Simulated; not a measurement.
# Ba4Sn4Ag8S16, r2SCAN: a self-consistent calculation at fixed positions

Program: an electronic-structure code (development build), plane waves with its own PAW datasets. The cell is strained, with displaced atoms. It was generated, and needn't be a real material.

## Input

Lengths are in Å, energies in eV and positions fractional. Keys for the starting density, mixing and convergence are left out.

```yaml
crystal:
  lattice:
    - [-0.006155, 8.098995, 6.851055]
    - [10.683106, -4.053736, 3.420947]
    - [3.565577, 4.054314, -3.434432]
  atoms:
    - { symbol: Ba, position: [0.993392, 0.003142, 0.983283] }
    - { symbol: Ba, position: [0.99725, 0.50288, 0.496839] }
    - { symbol: Ba, position: [0.496121, 0.253085, 0.253506] }
    - { symbol: Ba, position: [0.505237, 0.750861, 0.736815] }
    - { symbol: Sn, position: [0.246743, 0.375528, 0.871221] }
    - { symbol: Sn, position: [0.248347, 0.873465, 0.362527] }
    - { symbol: Sn, position: [0.748187, 0.111729, 0.630519] }
    - { symbol: Sn, position: [0.747384, 0.632301, 0.127206] }
    - { symbol: Ag, position: [0.103178, 0.197868, 0.405605] }
    - { symbol: Ag, position: [0.101646, 0.693749, 0.898951] }
    - { symbol: Ag, position: [0.597488, 0.449713, 0.650885] }
    - { symbol: Ag, position: [0.597254, 0.944631, 0.143531] }
    - { symbol: Ag, position: [0.40151, 0.05446, 0.853606] }
    - { symbol: Ag, position: [0.388183, 0.552039, 0.352292] }
    - { symbol: Ag, position: [0.902621, 0.300307, 0.104009] }
    - { symbol: Ag, position: [0.898988, 0.809458, 0.611432] }
    - { symbol: S, position: [0.269124, 0.066521, 0.198348] }
    - { symbol: S, position: [0.269321, 0.557568, 0.687696] }
    - { symbol: S, position: [0.759852, 0.308573, 0.446116] }
    - { symbol: S, position: [0.761723, 0.809947, 0.949174] }
    - { symbol: S, position: [0.431558, 0.296668, 0.732957] }
    - { symbol: S, position: [0.435574, 0.794578, 0.264346] }
    - { symbol: S, position: [0.938934, 0.0266, 0.49379] }
    - { symbol: S, position: [0.929439, 0.533562, 0.021134] }
    - { symbol: S, position: [0.233567, 0.37416, 0.240528] }
    - { symbol: S, position: [0.235093, 0.878789, 0.749087] }
    - { symbol: S, position: [0.737099, 0.135505, 0.995765] }
    - { symbol: S, position: [0.738243, 0.622627, 0.496793] }
    - { symbol: S, position: [0.065526, 0.270172, 0.798712] }
    - { symbol: S, position: [0.062838, 0.779024, 0.293235] }
    - { symbol: S, position: [0.571091, 0.017779, 0.559744] }
    - { symbol: S, position: [0.571438, 0.517708, 0.057073] }
kpoints:
  mp_grid: { grid: [2, 2, 3], shift: [0.5, 0.0, 0.0] }
magnetization:
  spin_polarized: false
scf:
  occupations: { method: fermi_dirac }
  lower_state_search: "off"
hamiltonian:
  pseudopotentials: { kind: paw }
  xc: r2scan
basis:
  ecutwfc: 500
```

## Result

- Free energy: -123365.5592 eV per cell, -3855.1737 eV per atom (its zero depends on the PAW datasets)
- Energy extrapolated to zero smearing: -123365.5589 eV per cell
- Valence electrons: 344
- k-points at the start of the run: 6
- Spin: not polarised

Electrons near each atom are the smooth valence density's integral over a sphere (radii in Å: Ba 1.40, Sn 1.40, Ag 1.40, S 1.32). The spheres may overlap, only waves up to 11 Å⁻¹ are summed, and the values aren't ionic charges.

| Atom | Electrons |
|---|---|
| Ba 1 | 7.32 |
| Ba 2 | 7.31 |
| Ba 3 | 7.32 |
| Ba 4 | 7.31 |
| Sn 5 | 12.54 |
| Sn 6 | 12.47 |
| Sn 7 | 12.46 |
| Sn 8 | 12.55 |
| Ag 9 | 18.02 |
| Ag 10 | 17.99 |
| Ag 11 | 18.07 |
| Ag 12 | 18.05 |
| Ag 13 | 18.00 |
| Ag 14 | 18.04 |
| Ag 15 | 18.02 |
| Ag 16 | 18.04 |
| S 17 | 5.40 |
| S 18 | 5.50 |
| S 19 | 5.35 |
| S 20 | 5.51 |
| S 21 | 5.45 |
| S 22 | 5.49 |
| S 23 | 5.39 |
| S 24 | 5.40 |
| S 25 | 5.43 |
| S 26 | 5.34 |
| S 27 | 5.37 |
| S 28 | 5.44 |
| S 29 | 5.42 |
| S 30 | 5.41 |
| S 31 | 5.48 |
| S 32 | 5.39 |

Long-wave Fourier components of the smooth valence density, as the integral over the cell of the density times exp(-iG·r), in electrons:

| h k l | d, Å | Re | Im |
|---|---|---|---|
| 0 1 0 | 11.774 | 1.18 | 0.54 |
| 1 0 0 | 10.462 | 0.07 | -0.93 |
| 1 -1 0 | 8.214 | 2.55 | 3.14 |
| 1 1 0 | 7.479 | -2.05 | 2.28 |
| 0 0 1 | 6.275 | -0.18 | 0.94 |
| 0 1 1 | 5.895 | 1.12 | 1.95 |
| 0 2 0 | 5.887 | 2.11 | 2.40 |
| 1 0 1 | 5.771 | -1.14 | 1.55 |
| 1 1 1 | 5.351 | -76.9 | -0.58 |
| 1 -2 0 | 5.350 | -66.1 | 1.65 |
| 0 1 -1 | 5.238 | 10.0 | -0.37 |
| 2 0 0 | 5.231 | 8.61 | -0.24 |
| 1 0 -1 | 5.061 | 2.76 | 2.01 |
| 1 -1 1 | 5.029 | -4.29 | 2.31 |

This state isn't known to be the ground state.
